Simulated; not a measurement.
# Ni2F4, a composed functional: a self-consistent calculation at fixed positions

Program: an electronic-structure code (development build), plane waves with its own PAW datasets. The cell is disordered. It was generated, and needn't be a real material.

## Input

Lengths are in Å, energies in eV and positions fractional. Keys for the starting density, mixing and convergence are left out.

```yaml
crystal:
  lattice:
    - [4.230748, 0.135168, -0.308185]
    - [-0.297748, 4.107203, -0.271738]
    - [0.076933, 0.034271, 3.981085]
  atoms:
    - { symbol: Ni, position: [0.728367, 0.130834, 0.914598] }
    - { symbol: Ni, position: [0.261157, 0.710225, 0.17691] }
    - { symbol: F, position: [0.708873, 0.59881, 0.598963] }
    - { symbol: F, position: [0.211868, 0.998366, 0.691152] }
    - { symbol: F, position: [0.144113, 0.431998, 0.653746] }
    - { symbol: F, position: [0.452973, 0.236773, 0.404886] }
kpoints:
  mp_grid: { grid: [4, 5, 5], shift: [0.0, 0.0, 0.0] }
magnetization:
  spin_polarized: false
scf:
  occupations: { method: methfessel_paxton, width: 0.015 }
  lower_state_search: "off"
hamiltonian:
  pseudopotentials: { kind: paw }
  xc: { exchange: rpbe, correlation: pbe }
total_charge: -1
basis:
  ecutwfc: 420
```

## Result

- Free energy: -14911.4131 eV per cell, -2485.2355 eV per atom (its zero depends on the PAW datasets)
- Energy extrapolated to zero smearing: -14911.4131 eV per cell
- Valence electrons: 65
- k-points at the start of the run: 51
- Spin: not polarised

Electrons near each atom are the smooth valence density's integral over a sphere (radii in Å: Ni 1.38, F 0.96). The spheres may overlap, only waves up to 11 Å⁻¹ are summed, and the values aren't ionic charges.

| Atom | Electrons |
|---|---|
| Ni 1 | 16.98 |
| Ni 2 | 16.99 |
| F 3 | 6.67 |
| F 4 | 6.69 |
| F 5 | 6.68 |
| F 6 | 6.69 |

Long-wave Fourier components of the smooth valence density, as its integral over the cell times exp(-iG·r), in electrons:

| h k l | d, Å | Re | Im |
|---|---|---|---|
| 1 0 0 | 4.235 | -5.37 | -6.72 |
| 0 1 0 | 4.117 | 2.64 | -1.31 |
| 0 0 1 | 3.969 | 3.99 | 5.03 |
| 1 -1 0 | 3.011 | -18.7 | 3.25 |
| 1 0 -1 | 2.979 | 15.5 | 0.85 |
| 0 1 -1 | 2.948 | -3.07 | -5.37 |
| 1 1 0 | 2.896 | 14.2 | 9.92 |
| 1 0 1 | 2.819 | -13.1 | 12.5 |
| 0 1 1 | 2.775 | 23.4 | 6.00 |
| 1 1 -1 | 2.435 | 12.0 | 18.6 |
| 1 -1 1 | 2.405 | -17.6 | 19.9 |
| 1 -1 -1 | 2.393 | -16.5 | 6.08 |
| 1 1 1 | 2.255 | 20.3 | 0.34 |
| 2 0 0 | 2.118 | -26.5 | -7.25 |

This state isn't known to be the ground state.
